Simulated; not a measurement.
# La2In2Pd4, PBE: a self-consistent calculation at fixed positions

Program: an electronic-structure code (development build), plane waves with its own PAW datasets. The cell is strained, with displaced atoms. It was generated, and needn't be a real material.

## Input

Lengths are in Å, energies in eV and positions fractional. Keys for the starting density, mixing and convergence are left out.

```yaml
crystal:
  lattice:
    - [2.228782, 4.161269, 0.008831]
    - [-2.227594, 4.160583, -0.039377]
    - [0.09709, -0.035518, 9.657033]
  atoms:
    - { symbol: La, position: [0.361304, 0.34925, 0.245598] }
    - { symbol: La, position: [0.647641, 0.662576, 0.744712] }
    - { symbol: In, position: [0.008789, 0.999618, 0.033395] }
    - { symbol: In, position: [0.9289, 0.034842, 0.500355] }
    - { symbol: Pd, position: [0.293715, 0.366231, 0.564786] }
    - { symbol: Pd, position: [0.610052, 0.762889, 0.084034] }
    - { symbol: Pd, position: [0.307397, 0.392546, 0.961405] }
    - { symbol: Pd, position: [0.73325, 0.598198, 0.411758] }
kpoints:
  mp_grid: { grid: [5, 5, 2], shift: [0.0, 0.0, 0.5] }
magnetization:
  spin_polarized: false
scf:
  occupations: { method: fermi_dirac, width: 0.0516 }
  lower_state_search: "off"
hamiltonian:
  pseudopotentials: { kind: paw }
  xc: pbe
basis:
  ecutwfc: 420
```

## Result

- Free energy: -51591.7792 eV per cell, -6448.9724 eV per atom (its zero depends on the PAW datasets)
- Energy extrapolated to zero smearing: -51591.7638 eV per cell
- Valence electrons: 120
- k-points at the start of the run: 25
- Spin: not polarised

Electrons near each atom are the smooth valence density's integral over a sphere (radii in Å: La 1.40, In 1.40, Pd 1.40). The spheres may overlap, only waves up to 11 Å⁻¹ are summed, and the values aren't ionic charges.

| Atom | Electrons |
|---|---|
| La 1 | 8.34 |
| La 2 | 8.13 |
| In 3 | 11.75 |
| In 4 | 11.70 |
| Pd 5 | 17.38 |
| Pd 6 | 17.45 |
| Pd 7 | 17.41 |
| Pd 8 | 17.40 |

Long-wave Fourier components of the smooth valence density, as the integral over the cell of the density times exp(-iG·r), in electrons:

| h k l | d, Å | Re | Im |
|---|---|---|---|
| 0 0 1 | 9.655 | 0.81 | -9.34 |
| 0 0 2 | 4.828 | 43.4 | -8.71 |
| 1 1 0 | 4.161 | -14.0 | 4.93 |
| 1 0 0 | 3.929 | -10.6 | -0.09 |
| 0 1 0 | 3.927 | -18.6 | 1.03 |
| 1 1 -1 | 3.831 | 8.50 | -0.33 |
| 1 1 1 | 3.811 | -8.26 | 3.41 |
| 0 1 -1 | 3.666 | 0.50 | 9.95 |
| 1 0 1 | 3.658 | 2.59 | -7.04 |
| 1 0 -1 | 3.620 | -19.1 | -10.5 |
| 0 1 1 | 3.611 | 16.1 | 5.28 |
| 0 0 3 | 3.218 | 4.53 | -9.38 |
| 1 1 -2 | 3.163 | -0.82 | 7.46 |
| 1 1 2 | 3.140 | 6.75 | 11.3 |

This state isn't known to be the ground state.
